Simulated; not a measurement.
# Tl2MnGeHg4, PBE: a self-consistent calculation at fixed positions

Program: an electronic-structure code (development build), plane waves with its own PAW datasets. The cell is a known structure type with other elements put in, at an estimated volume. It was generated, and needn't be a real material.

## Input

Lengths are in Å, energies in eV and positions fractional. Keys for the starting density, mixing and convergence are left out.

```yaml
crystal:
  lattice:
    - [-3.95932, 3.95932, 3.348776]
    - [3.95932, -3.95932, 3.348776]
    - [3.95932, 3.95932, -3.348776]
  atoms:
    - { symbol: Tl, position: [0.5, 0.0, 0.5] }
    - { symbol: Tl, position: [0.0, 0.5, 0.5] }
    - { symbol: Mn, position: [0.5, 0.5, 0.0] }
    - { symbol: Ge, position: [0.0, 0.0, 0.0] }
    - { symbol: Hg, position: [0.40113, 0.40113, 0.35148] }
    - { symbol: Hg, position: [0.59887, 0.95035, 0.0] }
    - { symbol: Hg, position: [0.04965, 0.04965, 0.64852] }
    - { symbol: Hg, position: [0.95035, 0.59887, 0.0] }
kpoints:
  mp_grid: { grid: [4, 4, 3], shift: [0.5, 0.5, 0.0] }
magnetization:
  spin_polarized: false
scf:
  occupations: { method: fermi_dirac }
  lower_state_search: "off"
hamiltonian:
  pseudopotentials: { kind: paw }
  xc: pbe
basis:
  ecutwfc: 420
```

## Result

- Free energy: -86330.5678 eV per cell, -10791.3210 eV per atom (its zero depends on the PAW datasets)
- Energy extrapolated to zero smearing: -86330.3886 eV per cell
- Valence electrons: 135
- k-points at the start of the run: 16
- Spin: not polarised

Electrons near each atom are the smooth valence density's integral over a sphere (radii in Å: Tl 1.40, Mn 1.40, Ge 1.40, Hg 1.40). The spheres may overlap, only waves up to 11 Å⁻¹ are summed, and the values aren't ionic charges.

| Atom | Electrons |
|---|---|
| Tl 1 | 11.22 |
| Tl 2 | 11.22 |
| Mn 3 | 14.07 |
| Ge 4 | 13.08 |
| Hg 5 | 18.62 |
| Hg 6 | 18.62 |
| Hg 7 | 18.62 |
| Hg 8 | 18.62 |

Long-wave Fourier components of the smooth valence density, as its integral over the cell times exp(-iG·r), in electrons:

| h k l | d, Å | Re | Im |
|---|---|---|---|
| 0 0 1 | 5.599 | 18.4 | 0.00 |
| 1 -1 0 | 5.599 | 18.4 | 0.00 |
| 0 1 0 | 5.114 | 3.62 | 0.00 |
| 0 1 -1 | 5.114 | 3.62 | 0.00 |
| 1 0 0 | 5.114 | 3.62 | 0.00 |
| 1 0 -1 | 5.114 | 3.62 | 0.00 |
| 1 -1 -1 | 3.959 | 4.72 | 0.00 |
| 1 -1 1 | 3.959 | 4.72 | 0.00 |
| 1 1 -1 | 3.349 | -15.1 | 0.00 |
| 0 1 1 | 3.131 | -2.88 | 36.6 |
| 0 1 -2 | 3.131 | -2.88 | 36.6 |
| 1 0 1 | 3.131 | -2.88 | 36.6 |
| 1 0 -2 | 3.131 | -2.88 | 36.6 |
| 1 -2 0 | 3.131 | -2.89 | 36.6 |

This state isn't known to be the ground state.
